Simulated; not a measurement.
# Ni9Ho3, r2SCAN: a self-consistent calculation at fixed positions

Program: an electronic-structure code (development build), plane waves with its own PAW datasets. The cell is a known structure type with other elements put in, at an estimated volume. It was generated, and needn't be a real material.

## Input

Lengths are in Å, energies in eV and positions fractional. Keys for the starting density, mixing and convergence are left out.

```yaml
crystal:
  lattice:
    - [2.441413, 4.228646, 0.0]
    - [-2.441413, 4.228646, 0.0]
    - [0.0, -2.819097, 8.003639]
  atoms:
    - { symbol: Ni, position: [0.5, 0.5, 0.5] }
    - { symbol: Ni, position: [0.3333, 0.3333, 0.9999] }
    - { symbol: Ni, position: [0.6667, 0.6667, 0.0001] }
    - { symbol: Ni, position: [0.5833, 0.0833, 0.2499] }
    - { symbol: Ni, position: [0.5833, 0.5833, 0.2499] }
    - { symbol: Ni, position: [0.0833, 0.5833, 0.2499] }
    - { symbol: Ni, position: [0.4167, 0.9167, 0.7501] }
    - { symbol: Ni, position: [0.9167, 0.4167, 0.7501] }
    - { symbol: Ni, position: [0.4167, 0.4167, 0.7501] }
    - { symbol: Ho, position: [0.143, 0.143, 0.429] }
    - { symbol: Ho, position: [0.857, 0.857, 0.571] }
    - { symbol: Ho, position: [0.0, 0.0, 0.0] }
kpoints:
  mp_grid: { grid: [4, 4, 3], shift: [0.0, 0.0, 0.5] }
magnetization:
  spin_polarized: false
scf:
  occupations: { method: gaussian, width: 0.2635 }
hamiltonian:
  pseudopotentials: { kind: paw }
  xc: r2scan
basis:
  ecutwfc: 500
```

## Result

- Free energy: -86595.1858 eV per cell, -7216.2655 eV per atom (its zero depends on the PAW datasets)
- Energy extrapolated to zero smearing: -86594.4251 eV per cell
- Valence electrons: 225
- k-points at the start of the run: 26 (the crystal's symmetry wasn't imposed)
- Spin: not polarised

Electrons near each atom are the smooth valence density's integral over a sphere (radii in Å: Ni 1.38, Ho 1.40). The spheres may overlap, only waves up to 11 Å⁻¹ are summed, and the values aren't ionic charges.

| Atom | Electrons |
|---|---|
| Ni 1 | 18.01 |
| Ni 2 | 17.89 |
| Ni 3 | 17.89 |
| Ni 4 | 18.00 |
| Ni 5 | 18.00 |
| Ni 6 | 18.00 |
| Ni 7 | 18.00 |
| Ni 8 | 18.00 |
| Ni 9 | 18.00 |
| Ho 10 | 19.08 |
| Ho 11 | 19.08 |
| Ho 12 | 18.94 |

Long-wave Fourier components of the smooth valence density, as its integral over the cell times exp(-iG·r), in electrons:

| h k l | d, Å | Re | Im |
|---|---|---|---|
| 0 0 1 | 8.004 | 1.63 | 0.00 |
| 0 1 0 | 4.165 | -21.2 | 0.00 |
| 1 0 0 | 4.165 | -21.2 | 0.00 |
| 1 1 -1 | 4.165 | -21.2 | 0.00 |
| 0 0 2 | 4.002 | -9.73 | 0.00 |
| 0 1 -1 | 3.989 | -6.54 | 0.00 |
| 1 0 -1 | 3.989 | -6.54 | 0.00 |
| 1 1 0 | 3.989 | -6.54 | 0.00 |
| 0 1 1 | 3.457 | 2.73 | 0.00 |
| 1 0 1 | 3.457 | 2.73 | 0.00 |
| 1 1 -2 | 3.457 | 2.73 | 0.00 |
| 0 1 -2 | 3.174 | 4.13 | 0.00 |
| 1 0 -2 | 3.174 | 4.13 | 0.00 |
| 1 1 1 | 3.174 | 4.13 | 0.00 |

This state isn't known to be the ground state.
